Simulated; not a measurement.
# CrN, PBE with spin-orbit coupling: a self-consistent calculation at fixed positions

Program: an electronic-structure code (development build), plane waves with its own PAW datasets. The cell is strained, with displaced atoms. It was generated, and needn't be a real material.

## Input

Lengths are in Å, energies in eV and positions fractional. Keys for the starting density, mixing and convergence are left out.

```yaml
crystal:
  lattice:
    - [0.010028, 2.062608, 2.056357]
    - [2.053584, 0.020764, 2.04562]
    - [2.069399, 2.067686, 0.00495]
  atoms:
    - { symbol: Cr, position: [0.019299, 0.974516, 0.050019], spin: 3, spin_axis: [0.7074, 0.70681, 0.00169] }
    - { symbol: "N", position: [0.503354, 0.48271, 0.518795] }
kpoints:
  mp_grid: { grid: [7, 8, 7], shift: [0.5, 0.5, 0.5] }
magnetization:
  noncollinear: true
  spin_orbit: true
scf:
  occupations: { method: fermi_dirac }
hamiltonian:
  pseudopotentials: { kind: paw_fr }
  xc: pbe
basis:
  ecutwfc: 420
```

## Result

- Free energy: -3762.5493 eV per cell, -1881.2747 eV per atom (its zero depends on the PAW datasets)
- Energy extrapolated to zero smearing: -3762.5141 eV per cell
- Valence electrons: 19
- k-points at the start of the run: 392
- Spin: spinor wavefunctions
- Total spin moment of the cell: about (1.6, 1.6, 0.0) μB

Electrons near each atom are the smooth valence density's integral over a sphere (radii in Å: Cr 1.40, N 1.02). The spheres may overlap, only waves up to 11 Å⁻¹ are summed, and the values aren't ionic charges. The spin moments are the program's own, under a smooth weight round each atom that overlaps its neighbours', so an atom can show some of a neighbour's spin and they needn't add up to the total.

| Atom | Electrons | Spin moment (x, y, z), μB |
|---|---|---|
| Cr 1 | 14.23 | 1.43, 1.43, 0.00 |
| N 2 | 5.06 | 0.30, 0.30, 0.00 |

Long-wave Fourier components of the smooth valence density, as its integral over the cell times exp(-iG·r), in electrons:

| h k l | d, Å | Re | Im |
|---|---|---|---|
| 1 1 1 | 2.385 | 4.86 | -2.09 |
| 0 0 1 | 2.377 | 4.78 | -2.13 |
| 1 0 0 | 2.369 | 5.09 | -0.90 |
| 0 1 0 | 2.353 | 5.03 | 0.96 |
| 0 1 1 | 2.056 | 8.92 | -1.07 |
| 1 0 1 | 2.055 | 8.33 | -3.18 |
| 1 1 0 | 2.049 | 8.94 | 0.45 |
| 1 1 2 | 1.463 | 4.53 | -2.52 |
| 2 1 1 | 1.456 | 4.88 | -1.68 |
| 1 0 -1 | 1.453 | 5.11 | 0.90 |
| 1 2 1 | 1.449 | 5.13 | -0.41 |
| 0 1 -1 | 1.445 | 4.64 | 2.12 |
| 1 -1 0 | 1.444 | 4.95 | -1.28 |
| 2 1 2 | 1.245 | 1.84 | -1.92 |

This state isn't known to be the ground state.
